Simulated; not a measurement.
# Na4Tl4, a composed functional: a self-consistent calculation at fixed positions

Program: an electronic-structure code (development build), plane waves with its own PAW datasets. The cell is a known structure type with other elements put in, then strained and with its atoms displaced. It was generated, and needn't be a real material.

## Input

Lengths are in Å, energies in eV and positions fractional. Keys for the starting density, mixing and convergence are left out.

```yaml
crystal:
  lattice:
    - [3.856937, 5.608348, -0.060552]
    - [3.746781, -5.534945, 0.02182]
    - [0.028066, 0.039774, -5.341989]
  atoms:
    - { symbol: Na, position: [0.355302, 0.629623, 0.762463] }
    - { symbol: Na, position: [0.640105, 0.347315, 0.267369] }
    - { symbol: Tl, position: [0.324491, 0.147538, 0.772763] }
    - { symbol: Tl, position: [0.670742, 0.887868, 0.264031] }
    - { symbol: Tl, position: [0.129744, 0.298538, 0.267076] }
    - { symbol: Tl, position: [0.919617, 0.715674, 0.7377] }
    - { symbol: Na, position: [0.785668, 0.16992, 0.778386] }
    - { symbol: Na, position: [0.158925, 0.792276, 0.247543] }
kpoints:
  mp_grid: { grid: [2, 2, 2], shift: [0, 0, 0] }
magnetization:
  spin_polarized: false
scf:
  occupations: { method: fermi_dirac }
hamiltonian:
  pseudopotentials: { kind: paw }
  xc:
    exchange: pbe
    correlation: pbe
    exx: { coeff: 0.326, omega: 0.204 }
basis:
  ecutwfc: 420
```

## Result

The hybrid ran on the mesh above. Its free energy and density were then corrected to a 3×3×4 mesh, by adding the change that a PBE run showed between the two meshes.

- Free energy: -51741.8082 eV per cell, -6467.7260 eV per atom (its zero depends on the PAW datasets)
- Valence electrons: 88
- k-points at the start of the run: 8
- Spin: not polarised

Electrons near each atom are the smooth valence density's integral over a sphere (radii in Å: Na 1.40, Tl 1.40). The spheres may overlap, only waves up to 11 Å⁻¹ are summed, and the values aren't ionic charges.

| Atom | Electrons |
|---|---|
| Na 1 | 8.26 |
| Na 2 | 8.26 |
| Tl 3 | 11.27 |
| Tl 4 | 11.25 |
| Tl 5 | 11.25 |
| Tl 6 | 11.25 |
| Na 7 | 8.30 |
| Na 8 | 8.31 |

Long-wave Fourier components of the smooth valence density, as its integral over the cell times exp(-iG·r), in electrons:

| h k l | d, Å | Re | Im |
|---|---|---|---|
| 1 0 0 | 6.337 | 3.04 | -1.93 |
| 0 1 0 | 6.224 | 5.18 | -1.46 |
| 1 -1 0 | 5.570 | 0.46 | -0.48 |
| 0 0 1 | 5.341 | -0.08 | -0.14 |
| 1 0 1 | 4.118 | 2.20 | -1.63 |
| 0 1 1 | 4.053 | -0.88 | -1.26 |
| 0 1 -1 | 4.053 | 3.58 | -1.27 |
| 1 0 -1 | 4.051 | -4.08 | -1.11 |
| 1 -1 1 | 3.884 | 6.63 | 0.70 |
| 1 -1 -1 | 3.827 | -8.72 | -0.54 |
| 1 1 0 | 3.801 | -1.63 | 9.72 |
| 2 -1 0 | 3.363 | -2.23 | -9.13 |
| 1 -2 0 | 3.312 | -2.06 | 3.48 |
| 2 0 0 | 3.169 | -16.6 | -4.65 |

This state isn't known to be the ground state.
